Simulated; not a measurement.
# Pb2Cl6Cs2F, a composed functional: a self-consistent calculation at fixed positions

Program: an electronic-structure code (development build), plane waves with its own PAW datasets. The cell is a crystal's, with a point defect. It was generated, and needn't be a real material.

## Input

Lengths are in Å, energies in eV and positions fractional. Keys for the starting density, mixing and convergence are left out.

```yaml
crystal:
  lattice:
    - [5.467157, -0.201926, -5.516824]
    - [-0.022493, 5.434031, 0.179432]
    - [5.577515, 0.156939, 5.627182]
  atoms:
    - { symbol: Pb, position: [0.005115, 0.495752, 0.503026] }
    - { symbol: Pb, position: [0.505001, 0.494873, 0.005197] }
    - { symbol: Cl, position: [0.249707, 0.492231, 0.752123] }
    - { symbol: Cl, position: [0.753441, 0.503473, 0.240701] }
    - { symbol: Cl, position: [0.000407, 0.998415, 0.499227] }
    - { symbol: Cl, position: [0.501592, 0.001441, 0.004418] }
    - { symbol: Cl, position: [0.248443, 0.496901, 0.250646] }
    - { symbol: Cl, position: [0.756599, 0.493665, 0.757297] }
    - { symbol: Cs, position: [0.001653, 0.003973, 0.999368] }
    - { symbol: Cs, position: [0.500267, 0.002528, 0.497473] }
    - { symbol: F, position: [0.324174, 0.789763, 0.152983] }
kpoints:
  mp_grid: { grid: [3, 4, 3], shift: [0.5, 0.5, 0.5] }
magnetization:
  spin_polarized: false
scf:
  occupations: { method: fermi_dirac }
  lower_state_search: "off"
hamiltonian:
  pseudopotentials: { kind: paw }
  xc: { exchange: { pbe: 0.6, slater: 0.4 }, correlation: lyp }
basis:
  ecutwfc: 420
```

## Result

- Free energy: -41776.4827 eV per cell, -3797.8621 eV per atom (its zero depends on the PAW datasets)
- Energy extrapolated to zero smearing: -41776.4155 eV per cell
- Valence electrons: 95
- k-points at the start of the run: 18
- Spin: not polarised

Electrons near each atom are the smooth valence density's integral over a sphere (radii in Å: Pb 1.40, Cl 1.28, Cs 1.40, F 0.96). The spheres may overlap, only waves up to 11 Å⁻¹ are summed, and the values aren't ionic charges.

| Atom | Electrons |
|---|---|
| Pb 1 | 11.92 |
| Pb 2 | 11.94 |
| Cl 3 | 6.19 |
| Cl 4 | 6.20 |
| Cl 5 | 6.20 |
| Cl 6 | 6.25 |
| Cl 7 | 6.36 |
| Cl 8 | 6.19 |
| Cs 9 | 6.65 |
| Cs 10 | 6.64 |
| F 11 | 6.71 |

Long-wave Fourier components of the smooth valence density, as its integral over the cell times exp(-iG·r), in electrons:

| h k l | d, Å | Re | Im |
|---|---|---|---|
| 0 0 1 | 7.918 | 4.61 | -5.94 |
| 1 0 0 | 7.759 | -2.53 | -6.00 |
| 1 0 -1 | 5.562 | -18.5 | -5.33 |
| 1 0 1 | 5.521 | -27.8 | 1.22 |
| 0 1 0 | 5.425 | -19.7 | 4.84 |
| 0 1 1 | 4.561 | 5.73 | 1.79 |
| 1 -1 0 | 4.559 | -6.21 | 1.14 |
| 0 1 -1 | 4.394 | -5.04 | 4.66 |
| 1 1 0 | 4.341 | 4.01 | -4.03 |
| 1 -1 -1 | 4.017 | 14.1 | -5.01 |
| 0 0 2 | 3.959 | 16.2 | -6.56 |
| 1 -1 1 | 3.888 | 15.5 | 3.62 |
| 2 0 0 | 3.879 | 14.4 | 3.86 |
| 1 1 1 | 3.852 | 17.1 | -6.74 |

This state isn't known to be the ground state.
